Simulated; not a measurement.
# H2Ga, PBEsol: a self-consistent calculation at fixed positions

Program: an electronic-structure code (development build), plane waves with its own PAW datasets. The cell is a known structure type with other elements put in, at an estimated volume. It was generated, and needn't be a real material.

## Input

Lengths are in Å, energies in eV and positions fractional. Keys for the starting density, mixing and convergence are left out.

```yaml
crystal:
  lattice:
    - [-1.769953, 1.769953, 2.260172]
    - [1.769953, -1.769953, 2.260172]
    - [1.769953, 1.769953, -2.260172]
  atoms:
    - { symbol: H, position: [0.75, 0.25, 0.5] }
    - { symbol: H, position: [0.25, 0.75, 0.5] }
    - { symbol: Ga, position: [0.0, 0.0, 0.0] }
kpoints:
  mp_grid: { grid: [6, 6, 7], shift: [0.5, 0.5, 0.5] }
magnetization:
  spin_polarized: false
scf:
  occupations: { method: fermi_dirac }
  lower_state_search: "off"
hamiltonian:
  pseudopotentials: { kind: paw }
  xc: pbesol
basis:
  ecutwfc: 420
```

## Result

- Free energy: -3773.2345 eV per cell, -1257.7448 eV per atom (its zero depends on the PAW datasets)
- Energy extrapolated to zero smearing: -3773.2260 eV per cell
- Valence electrons: 15
- k-points at the start of the run: 75
- Spin: not polarised

Electrons near each atom are the smooth valence density's integral over a sphere (radii in Å: H 0.66, Ga 1.40). The spheres may overlap, only waves up to 11 Å⁻¹ are summed, and the values aren't ionic charges.

| Atom | Electrons |
|---|---|
| H 1 | 0.59 |
| H 2 | 0.59 |
| Ga 3 | 11.81 |

Long-wave Fourier components of the smooth valence density, as its integral over the cell times exp(-iG·r), in electrons:

| h k l | d, Å | Re | Im |
|---|---|---|---|
| 0 1 -1 | 2.787 | 8.68 | 0.00 |
| 0 1 0 | 2.787 | 8.68 | 0.00 |
| 1 0 0 | 2.787 | 8.68 | 0.00 |
| 1 0 -1 | 2.787 | 8.68 | 0.00 |
| 0 0 1 | 2.503 | 6.96 | 0.00 |
| 1 -1 0 | 2.503 | 6.97 | 0.00 |
| 1 1 -1 | 2.260 | 6.56 | 0.00 |
| 1 -1 1 | 1.770 | 6.95 | 0.00 |
| 1 -1 -1 | 1.770 | 6.95 | 0.00 |
| 0 2 -1 | 1.677 | 6.60 | 0.00 |
| 1 1 0 | 1.677 | 6.60 | 0.00 |
| 1 1 -2 | 1.677 | 6.60 | 0.00 |
| 2 0 -1 | 1.677 | 6.60 | 0.00 |
| 0 1 1 | 1.494 | 5.37 | 0.00 |

This state isn't known to be the ground state.
